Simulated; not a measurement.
# O3Ge2Au2, PBE: a self-consistent calculation at fixed positions

Program: an electronic-structure code (development build), plane waves with its own PAW datasets. The cell is a crystal's, with a point defect. It was generated, and needn't be a real material.

## Input

Lengths are in Å, energies in eV and positions fractional. Keys for the starting density, mixing and convergence are left out.

```yaml
crystal:
  lattice:
    - [2.991984, -0.024386, 0.044414]
    - [-1.517111, 2.634208, 0.001474]
    - [0.182222, 0.112188, 12.397592]
  atoms:
    - { symbol: O, position: [0.333169, 0.664423, 0.075297] }
    - { symbol: O, position: [0.63615, 0.318849, 0.576839] }
    - { symbol: O, position: [0.696114, 0.343751, 0.914977] }
    - { symbol: Ge, position: [0.029672, 0.02799, 0.002986] }
    - { symbol: Ge, position: [0.999597, 0.006791, 0.495066] }
    - { symbol: Au, position: [0.351163, 0.679181, 0.250465] }
    - { symbol: Au, position: [0.654348, 0.33783, 0.74571] }
kpoints:
  mp_grid: { grid: [7, 7, 2], shift: [0.5, 0.5, 0.0] }
magnetization:
  spin_polarized: false
scf:
  occupations: { method: fermi_dirac }
  lower_state_search: "off"
hamiltonian:
  pseudopotentials: { kind: paw }
  xc: pbe
basis:
  ecutwfc: 420
```

## Result

- Free energy: -36586.4796 eV per cell, -5226.6399 eV per atom (its zero depends on the PAW datasets)
- Energy extrapolated to zero smearing: -36586.4460 eV per cell
- Valence electrons: 84
- k-points at the start of the run: 50
- Spin: not polarised

Electrons near each atom are the smooth valence density's integral over a sphere (radii in Å: O 0.95, Ge 1.40, Au 1.40). The spheres may overlap, only waves up to 11 Å⁻¹ are summed, and the values aren't ionic charges.

| Atom | Electrons |
|---|---|
| O 1 | 5.76 |
| O 2 | 5.72 |
| O 3 | 5.70 |
| Ge 4 | 13.69 |
| Ge 5 | 13.07 |
| Au 6 | 17.72 |
| Au 7 | 17.89 |

Long-wave Fourier components of the smooth valence density, as its integral over the cell times exp(-iG·r), in electrons:

| h k l | d, Å | Re | Im |
|---|---|---|---|
| 0 0 1 | 12.392 | 4.51 | 2.33 |
| 0 0 2 | 6.196 | 0.33 | -4.60 |
| 0 0 3 | 4.131 | 1.34 | 3.42 |
| 0 0 4 | 3.098 | 38.1 | -2.89 |
| 0 1 0 | 2.621 | 1.81 | -4.82 |
| 1 -1 0 | 2.616 | 2.70 | -3.29 |
| 1 0 0 | 2.579 | -0.18 | 1.83 |
| 0 1 1 | 2.574 | 20.2 | 0.12 |
| 1 -1 1 | 2.569 | 20.6 | 2.41 |
| 0 1 -1 | 2.555 | -24.5 | 4.72 |
| 1 -1 -1 | 2.551 | -24.9 | 4.11 |
| 1 0 1 | 2.543 | -21.5 | -5.39 |
| 1 0 -1 | 2.508 | 20.0 | -3.16 |
| 0 0 5 | 2.478 | -4.53 | -0.49 |

This state isn't known to be the ground state.
